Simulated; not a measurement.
# Cu4Ge2O8, PBE +U: a self-consistent calculation at fixed positions

Program: an electronic-structure code (development build), plane waves with its own PAW datasets. The cell matches entry 1524532 of the Crystallography Open Database, at 1.040 times its volume per atom.

## Input

Lengths are in Å, energies in eV and positions fractional. Keys for the starting density, mixing and convergence are left out.

```yaml
crystal:
  lattice:
    - [-2.83353423, 2.83353423, 4.75970929]
    - [2.83353423, -2.83353423, 4.75970929]
    - [2.83353423, 2.83353423, -4.75970929]
  atoms:
    - { symbol: Cu, position: [0.875, 0.625, 0.25] }
    - { symbol: Cu, position: [0.375, 0.625, 0.25] }
    - { symbol: Cu, position: [0.375, 0.625, 0.75] }
    - { symbol: Cu, position: [0.375, 0.125, 0.75] }
    - { symbol: Ge, position: [0.0, 0.0, 0.0] }
    - { symbol: Ge, position: [0.75, 0.25, 0.5] }
    - { symbol: O, position: [0.6, 0.359, 0.241] }
    - { symbol: O, position: [0.109, 0.368, 0.259] }
    - { symbol: O, position: [0.118, 0.359, 0.759] }
    - { symbol: O, position: [0.109, 0.85, 0.741] }
    - { symbol: O, position: [0.15, 0.891, 0.259] }
    - { symbol: O, position: [0.641, 0.4, 0.759] }
    - { symbol: O, position: [0.632, 0.891, 0.741] }
    - { symbol: O, position: [0.641, 0.882, 0.241] }
kpoints:
  mp_grid: { grid: [4, 4, 5], shift: [0.0, 0.0, 0.5] }
magnetization:
  spin_polarized: true
scf:
  occupations: { method: cold, width: 0.0721 }
hamiltonian:
  pseudopotentials: { kind: paw }
  xc: pbe
  hubbard:
    projectors: all-electron-ortho-atomic
    sites: [{ species: Cu, l: d, u_eff: 4.82 }]
basis:
  ecutwfc: 420
```

## Result

- Free energy: -39620.3961 eV per cell, -2830.0283 eV per atom (its zero depends on the PAW datasets)
- Energy extrapolated to zero smearing: -39620.3961 eV per cell
- Valence electrons: 152
- k-points at the start of the run: 27
- Spin: collinear
- Total spin moment of the cell: about 0.0 μB

Electrons near each atom are the smooth valence density's integral over a sphere (radii in Å: Cu 1.40, Ge 1.40, O 0.95). The spheres may overlap, only waves up to 11 Å⁻¹ are summed, and the values aren't ionic charges. The spin moments are the program's own, from other spheres that don't overlap.

| Atom | Electrons | Spin moment, μB |
|---|---|---|
| Cu 1 | 18.83 | -0.66 |
| Cu 2 | 18.83 | 0.66 |
| Cu 3 | 18.83 | 0.66 |
| Cu 4 | 18.83 | -0.66 |
| Ge 5 | 14.43 | 0.00 |
| Ge 6 | 14.43 | 0.00 |
| O 7 | 5.73 | -0.01 |
| O 8 | 5.73 | 0.01 |
| O 9 | 5.73 | 0.01 |
| O 10 | 5.73 | -0.01 |
| O 11 | 5.73 | -0.01 |
| O 12 | 5.73 | -0.01 |
| O 13 | 5.73 | 0.01 |
| O 14 | 5.73 | 0.01 |

Long-wave Fourier components of the smooth valence density, as its integral over the cell times exp(-iG·r), in electrons:

| h k l | d, Å | Re | Im |
|---|---|---|---|
| 0 1 0 | 4.870 | -11.5 | 11.5 |
| 0 1 -1 | 4.870 | -11.5 | -11.5 |
| 1 0 0 | 4.870 | -11.5 | -11.5 |
| 1 0 -1 | 4.870 | -11.5 | 11.5 |
| 0 2 -1 | 3.066 | 18.6 | 0.00 |
| 1 1 0 | 3.066 | 18.6 | 0.00 |
| 1 1 -2 | 3.066 | 18.6 | 0.00 |
| 2 0 -1 | 3.066 | 18.6 | 0.00 |
| 1 -1 1 | 2.833 | 18.4 | 0.00 |
| 1 -1 -1 | 2.833 | 18.4 | 0.00 |
| 1 2 -2 | 2.769 | 32.9 | -32.9 |
| 1 2 -1 | 2.769 | 32.9 | 32.9 |
| 2 1 -2 | 2.769 | 32.9 | 32.9 |
| 2 1 -1 | 2.769 | 32.9 | -32.9 |

This state isn't known to be the ground state.
